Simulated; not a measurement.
# O8Ni2Mn4, PBE +U: a self-consistent calculation at fixed positions

Program: an electronic-structure code (development build), plane waves with its own PAW datasets. The cell is strained, with displaced atoms. It was generated, and needn't be a real material.

## Input

Lengths are in Å, energies in eV and positions fractional. Keys for the starting density, mixing and convergence are left out.

```yaml
crystal:
  lattice:
    - [0.102982, 4.303257, 4.346286]
    - [4.245789, 0.087436, 4.361832]
    - [4.138899, 4.211914, 0.194326]
  atoms:
    - { symbol: O, position: [0.386364, 0.378319, 0.380722], spin: 0.0 }
    - { symbol: O, position: [0.398837, 0.870175, 0.865355], spin: 0.0 }
    - { symbol: O, position: [0.393692, 0.384703, 0.848152], spin: 0.0 }
    - { symbol: O, position: [0.8646, 0.407143, 0.864493], spin: 0.0 }
    - { symbol: O, position: [0.830482, 0.390379, 0.389263], spin: 0.0 }
    - { symbol: O, position: [0.867632, 0.863943, 0.860882], spin: 0.0 }
    - { symbol: O, position: [0.38694, 0.844573, 0.384184], spin: 0.0 }
    - { symbol: O, position: [0.869444, 0.852924, 0.413209], spin: 0.0 }
    - { symbol: Ni, position: [0.000848, 0.002793, 0.003806], spin: 2.0 }
    - { symbol: Ni, position: [0.251867, 0.256464, 0.244448], spin: -2.0 }
    - { symbol: Mn, position: [0.62911, 0.621246, 0.622461], spin: 4.5 }
    - { symbol: Mn, position: [0.120933, 0.638733, 0.615198], spin: -4.5 }
    - { symbol: Mn, position: [0.616909, 0.618832, 0.14013], spin: 4.5 }
    - { symbol: Mn, position: [0.615994, 0.132553, 0.626303], spin: -4.5 }
kpoints:
  mp_grid: { grid: [4, 4, 4], shift: [0.5, 0.0, 0.0] }
magnetization:
  spin_polarized: true
scf:
  occupations: { method: fermi_dirac }
hamiltonian:
  pseudopotentials: { kind: paw }
  xc: pbe
  hubbard:
    projectors: all-electron-ortho-atomic
    sites:
      - { species: Mn, l: d, u_eff: 6.55 }
      - { species: Ni, l: d, u_eff: 3.64 }
basis:
  ecutwfc: 420
```

## Result

- Free energy: -31799.6904 eV per cell, -2271.4065 eV per atom (its zero depends on the PAW datasets)
- Energy extrapolated to zero smearing: -31799.6161 eV per cell
- Valence electrons: 144
- k-points at the start of the run: 32
- Spin: collinear
- Total spin moment of the cell: about -12.0 μB

Electrons near each atom are the smooth valence density's integral over a sphere (radii in Å: O 0.95, Ni 1.38, Mn 1.40). The spheres may overlap, only waves up to 11 Å⁻¹ are summed, and the values aren't ionic charges. The spin moments are the program's own, from other spheres that don't overlap.

| Atom | Electrons | Spin moment, μB |
|---|---|---|
| O 1 | 5.73 | 0.19 |
| O 2 | 5.70 | 0.24 |
| O 3 | 5.74 | 0.22 |
| O 4 | 5.71 | 0.23 |
| O 5 | 5.76 | 0.19 |
| O 6 | 5.69 | 0.23 |
| O 7 | 5.74 | 0.20 |
| O 8 | 5.75 | 0.21 |
| Ni 9 | 17.69 | 1.58 |
| Ni 10 | 17.72 | 1.56 |
| Mn 11 | 14.92 | -3.68 |
| Mn 12 | 14.93 | -3.62 |
| Mn 13 | 14.98 | -3.61 |
| Mn 14 | 14.89 | -3.72 |

Long-wave Fourier components of the smooth valence density, as its integral over the cell times exp(-iG·r), in electrons:

| h k l | d, Å | Re | Im |
|---|---|---|---|
| 1 1 1 | 4.999 | -4.54 | -5.33 |
| 0 1 0 | 4.866 | -5.95 | 4.60 |
| 1 0 0 | 4.838 | -5.96 | 4.54 |
| 0 0 1 | 4.703 | -5.89 | 3.31 |
| 1 1 0 | 4.250 | 1.81 | 0.44 |
| 1 0 1 | 4.211 | -0.46 | -0.83 |
| 0 1 1 | 4.137 | 1.49 | -0.65 |
| 2 1 1 | 3.057 | 27.6 | -1.97 |
| 1 2 1 | 3.041 | 27.4 | -2.69 |
| 1 -1 0 | 2.955 | 27.5 | -3.93 |
| 1 1 2 | 2.947 | 27.1 | 0.66 |
| 0 1 -1 | 2.930 | 27.3 | -4.02 |
| 1 0 -1 | 2.893 | 27.3 | -2.29 |
| 2 2 1 | 2.621 | 22.5 | -25.8 |

This state isn't known to be the ground state.
